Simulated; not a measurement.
# ReP6La2Zn, HSE06: a self-consistent calculation at fixed positions

Program: an electronic-structure code (development build), plane waves with its own PAW datasets. The cell is a known structure type with other elements put in, at an estimated volume. It was generated, and needn't be a real material.

## Input

Lengths are in Å, energies in eV and positions fractional. Keys for the starting density, mixing and convergence are left out.

```yaml
crystal:
  lattice:
    - [0.0, 6.373135, 0.0]
    - [6.373135, 0.0, 0.0]
    - [3.186567, 3.186567, -4.572811]
  atoms:
    - { symbol: Re, position: [0.5, 0.5, 0.0] }
    - { symbol: P, position: [0.257, 0.257, 0.486] }
    - { symbol: P, position: [0.743, 0.743, 0.514] }
    - { symbol: P, position: [0.2238, 0.2934, 0.0] }
    - { symbol: P, position: [0.2934, 0.7762, 0.0] }
    - { symbol: P, position: [0.7762, 0.7066, 0.0] }
    - { symbol: P, position: [0.7066, 0.2238, 0.0] }
    - { symbol: La, position: [0.75, 0.25, 0.5] }
    - { symbol: La, position: [0.25, 0.75, 0.5] }
    - { symbol: Zn, position: [0.0, 0.0, 0.0] }
kpoints:
  mp_grid: { grid: [2, 2, 3], shift: [0, 0, 0] }
magnetization:
  spin_polarized: false
scf:
  occupations: { method: fermi_dirac, width: 0.1085 }
hamiltonian:
  pseudopotentials: { kind: paw }
  xc: hse06
basis:
  ecutwfc: 420
```

## Result

The hybrid ran on the mesh above. Its free energy and density were then corrected to a 4×4×4 mesh, by adding the change that a PBE run showed between the two meshes.

- Free energy: -31234.5770 eV per cell, -3123.4577 eV per atom (its zero depends on the PAW datasets)
- Valence electrons: 79
- k-points at the start of the run: 8
- Spin: not polarised

Electrons near each atom are the smooth valence density's integral over a sphere (radii in Å: Re 1.40, P 1.39, La 1.40, Zn 1.40). The spheres may overlap, only waves up to 11 Å⁻¹ are summed, and the values aren't ionic charges.

| Atom | Electrons |
|---|---|
| Re 1 | 14.81 |
| P 2 | 4.78 |
| P 3 | 4.78 |
| P 4 | 4.82 |
| P 5 | 4.82 |
| P 6 | 4.82 |
| P 7 | 4.82 |
| La 8 | 8.15 |
| La 9 | 8.15 |
| Zn 10 | 11.84 |

Long-wave Fourier components of the smooth valence density, as its integral over the cell times exp(-iG·r), in electrons:

| h k l | d, Å | Re | Im |
|---|---|---|---|
| 0 1 0 | 5.229 | -2.70 | 0.00 |
| 1 0 0 | 5.229 | -2.70 | 0.00 |
| 0 1 1 | 5.229 | -2.70 | 0.00 |
| 1 0 1 | 5.229 | -2.70 | 0.00 |
| 0 0 1 | 4.573 | 14.5 | 0.00 |
| 1 1 1 | 4.506 | 13.8 | 0.00 |
| 1 -1 0 | 4.506 | 13.9 | 0.00 |
| 1 1 0 | 3.210 | 21.8 | 0.00 |
| 1 1 2 | 3.210 | 21.8 | 0.00 |
| 1 -1 1 | 3.210 | 21.8 | 0.00 |
| 1 -1 -1 | 3.210 | 21.8 | 0.00 |
| 0 2 1 | 3.187 | 22.9 | 0.00 |
| 2 0 1 | 3.187 | 22.9 | 0.00 |
| 0 1 2 | 2.750 | 0.57 | 0.00 |

This state isn't known to be the ground state.
